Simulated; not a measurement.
# C7La4B8, a composed functional: a self-consistent calculation at fixed positions

Program: an electronic-structure code (development build), plane waves with its own PAW datasets. The cell is a crystal's, with a point defect. It was generated, and needn't be a real material.

## Input

Lengths are in Å, energies in eV and positions fractional. Keys for the starting density, mixing and convergence are left out.

```yaml
crystal:
  lattice:
    - [7.484521, -0.000849, -0.054751]
    - [-0.000424, 3.766319, 0.006079]
    - [3.685503, 0.012179, 7.775049]
  atoms:
    - { symbol: C, position: [0.451485, 0.505638, 0.252412] }
    - { symbol: C, position: [0.957468, 0.472684, 0.260822] }
    - { symbol: C, position: [0.875437, 0.835701, 0.751214] }
    - { symbol: C, position: [0.282344, 0.488616, 0.253315] }
    - { symbol: C, position: [0.780853, 0.488769, 0.251416] }
    - { symbol: C, position: [0.36929, 0.185028, 0.753625] }
    - { symbol: C, position: [0.879326, 0.171375, 0.745533] }
    - { symbol: La, position: [0.995376, 0.010698, 0.003595] }
    - { symbol: La, position: [0.500933, 0.982742, 0.996709] }
    - { symbol: La, position: [0.246767, 0.996997, 0.501754] }
    - { symbol: La, position: [0.743827, 0.994458, 0.501064] }
    - { symbol: B, position: [0.124712, 0.255704, 0.243237] }
    - { symbol: B, position: [0.619911, 0.226399, 0.249594] }
    - { symbol: B, position: [0.240934, 0.504226, 0.743895] }
    - { symbol: B, position: [0.738057, 0.502693, 0.743507] }
    - { symbol: B, position: [0.135842, 0.774265, 0.249288] }
    - { symbol: B, position: [0.618076, 0.798234, 0.252832] }
    - { symbol: B, position: [0.007187, 0.495438, 0.764924] }
    - { symbol: B, position: [0.509006, 0.513063, 0.749405] }
kpoints:
  mp_grid: { grid: [3, 5, 3], shift: [0.0, 0.0, 0.0] }
magnetization:
  spin_polarized: false
scf:
  occupations: { method: tetrahedron }
  lower_state_search: "off"
hamiltonian:
  pseudopotentials: { kind: paw }
  xc: { exchange: r2scan, correlation: pbesol }
basis:
  ecutwfc: 500
```

## Result

- Free energy: -28128.2062 eV per cell, -1480.4319 eV per atom (its zero depends on the PAW datasets)
- Valence electrons: 96
- k-points at the start of the run: 23
- Spin: not polarised

Electrons near each atom are the smooth valence density's integral over a sphere (radii in Å: C 1.06, La 1.40, B 1.15). The spheres may overlap, only waves up to 11 Å⁻¹ are summed, and the values aren't ionic charges.

| Atom | Electrons |
|---|---|
| C 1 | 4.73 |
| C 2 | 4.67 |
| C 3 | 4.74 |
| C 4 | 4.95 |
| C 5 | 4.57 |
| C 6 | 4.00 |
| C 7 | 4.75 |
| La 8 | 8.35 |
| La 9 | 8.34 |
| La 10 | 8.35 |
| La 11 | 8.35 |
| B 12 | 3.99 |
| B 13 | 3.75 |
| B 14 | 3.25 |
| B 15 | 3.52 |
| B 16 | 3.51 |
| B 17 | 3.55 |
| B 18 | 3.58 |
| B 19 | 3.18 |

Long-wave Fourier components of the smooth valence density, as its integral over the cell times exp(-iG·r), in electrons:

| h k l | d, Å | Re | Im |
|---|---|---|---|
| 0 0 1 | 7.802 | -0.30 | -3.54 |
| 1 0 0 | 6.787 | 2.19 | 2.30 |
| 1 0 1 | 6.710 | -2.43 | 2.56 |
| 1 0 -1 | 4.301 | 2.46 | -2.18 |
| 1 0 2 | 4.242 | -2.04 | -1.68 |
| 0 0 2 | 3.901 | -12.8 | 0.40 |
| 0 1 0 | 3.766 | 8.64 | -2.96 |
| 2 0 1 | 3.742 | 12.4 | 1.01 |
| 0 1 1 | 3.396 | 1.78 | 6.43 |
| 2 0 0 | 3.393 | -0.41 | 4.86 |
| 0 1 -1 | 3.388 | -1.29 | -6.68 |
| 2 0 2 | 3.355 | 0.02 | -4.51 |
| 1 -1 0 | 3.295 | 2.22 | 1.52 |
| 1 1 0 | 3.291 | -1.02 | 1.52 |

This state isn't known to be the ground state.
